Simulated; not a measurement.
# Ba2Ag2Bi2, r2SCAN: a self-consistent calculation at fixed positions

Program: an electronic-structure code (development build), plane waves with its own PAW datasets. The cell is strained, with displaced atoms. It was generated, and needn't be a real material.

## Input

Lengths are in Å, energies in eV and positions fractional. Keys for the starting density, mixing and convergence are left out.

```yaml
crystal:
  lattice:
    - [4.930319, 0.031401, -0.033009]
    - [-2.437965, 4.30244, 0.014097]
    - [-0.060945, -0.005132, 9.220601]
  atoms:
    - { symbol: Ba, position: [0.982611, 0.945552, 0.020704] }
    - { symbol: Ba, position: [0.028157, 0.059203, 0.499486] }
    - { symbol: Ag, position: [0.285318, 0.647953, 0.274035] }
    - { symbol: Ag, position: [0.65368, 0.370317, 0.737527] }
    - { symbol: Bi, position: [0.290154, 0.652928, 0.762981] }
    - { symbol: Bi, position: [0.660924, 0.277673, 0.236456] }
kpoints:
  mp_grid: { grid: [4, 4, 2], shift: [0.0, 0.0, 0.0] }
magnetization:
  spin_polarized: false
scf:
  occupations: { method: fermi_dirac, width: 0.1416 }
  lower_state_search: "off"
hamiltonian:
  pseudopotentials: { kind: paw }
  xc: r2scan
basis:
  ecutwfc: 500
```

## Result

- Free energy: -51963.0208 eV per cell, -8660.5035 eV per atom (its zero depends on the PAW datasets)
- Energy extrapolated to zero smearing: -51962.9966 eV per cell
- Valence electrons: 88
- k-points at the start of the run: 20
- Spin: not polarised

Electrons near each atom are the smooth valence density's integral over a sphere (radii in Å: Ba 1.40, Ag 1.40, Bi 1.40). The spheres may overlap, only waves up to 11 Å⁻¹ are summed, and the values aren't ionic charges.

| Atom | Electrons |
|---|---|
| Ba 1 | 7.36 |
| Ba 2 | 7.36 |
| Ag 3 | 18.11 |
| Ag 4 | 18.08 |
| Bi 5 | 13.00 |
| Bi 6 | 13.05 |

Long-wave Fourier components of the smooth valence density, as the integral over the cell of the density times exp(-iG·r), in electrons:

| h k l | d, Å | Re | Im |
|---|---|---|---|
| 0 0 1 | 9.220 | -1.89 | -0.97 |
| 0 0 2 | 4.610 | -41.1 | 0.64 |
| 0 1 0 | 4.318 | -17.5 | -0.84 |
| 1 0 0 | 4.305 | -9.61 | -4.05 |
| 1 -1 0 | 4.258 | -17.4 | -2.60 |
| 1 0 -1 | 3.919 | 8.41 | 5.58 |
| 0 1 -1 | 3.912 | -2.87 | 8.41 |
| 0 1 1 | 3.909 | 5.91 | -3.66 |
| 1 0 1 | 3.883 | -7.48 | -0.42 |
| 1 -1 -1 | 3.882 | -10.5 | -9.29 |
| 1 -1 1 | 3.850 | 11.3 | 4.07 |
| 1 0 -2 | 3.166 | 15.7 | 2.51 |
| 0 1 -2 | 3.153 | 36.1 | 2.93 |
| 0 1 2 | 3.150 | 22.5 | -1.68 |

This state isn't known to be the ground state.
